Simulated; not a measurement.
# OH2, LC-ωPBE: a self-consistent calculation at fixed positions

Program: an electronic-structure code (development build), plane waves with its own PAW datasets. The system is an isolated atom, molecule or cluster in a periodic box.

## Input

Lengths are in Å, energies in eV and positions fractional. Keys for the starting density, mixing and convergence are left out.

```yaml
crystal:
  lattice:
    - [12.903965, 0.0, 0.0]
    - [0.0, 11.880041, 0.0]
    - [0.0, 0.0, 11.992707]
  atoms:
    - { symbol: O, position: [0.496330803, 0.519739481, 0.475748693] }
    - { symbol: H, position: [0.55784794, 0.506684509, 0.507650438] }
    - { symbol: H, position: [0.44215206, 0.480260519, 0.524251307] }
kpoints:
  mp_grid: { grid: [1, 1, 1], shift: [0, 0, 0] }
magnetization:
  spin_polarized: false
scf:
  occupations: { method: fixed }
hamiltonian:
  pseudopotentials: { kind: paw }
  xc: lc_wpbe
basis:
  ecutwfc: 420
```

## Result

- Free energy: -600.1531 eV per cell, -200.0510 eV per atom (its zero depends on the PAW datasets)
- Valence electrons: 8
- k-points at the start of the run: 1
- Spin: not polarised

Electrons near each atom are the smooth valence density's integral over a sphere (radii in Å: O 0.95, H 0.66). The spheres may overlap, only waves up to 11 Å⁻¹ are summed, and the values aren't ionic charges.

| Atom | Electrons |
|---|---|
| O 1 | 6.00 |
| H 2 | 1.27 |
| H 3 | 0.92 |

Long-wave Fourier components of the smooth valence density, as its integral over the cell times exp(-iG·r), in electrons:

| h k l | d, Å | Re | Im |
|---|---|---|---|
| 1 0 0 | 12.904 | -7.76 | -0.16 |
| 0 0 1 | 11.993 | -7.71 | -0.86 |
| 0 1 0 | 11.880 | -7.73 | 0.75 |
| 1 0 1 | 8.785 | 7.48 | 0.99 |
| 1 0 -1 | 8.785 | 7.49 | -0.70 |
| 1 1 0 | 8.740 | 7.50 | -0.59 |
| 1 -1 0 | 8.740 | 7.51 | 0.89 |
| 0 1 1 | 8.440 | 7.57 | 0.11 |
| 0 1 -1 | 8.440 | 7.34 | -1.56 |
| 1 1 1 | 7.063 | -7.34 | -0.25 |
| 1 1 -1 | 7.063 | -7.12 | 1.40 |
| 1 -1 1 | 7.063 | -7.13 | -1.67 |
| 1 -1 -1 | 7.063 | -7.36 | -0.04 |
| 2 0 0 | 6.452 | 7.10 | 0.29 |

This state isn't known to be the ground state.
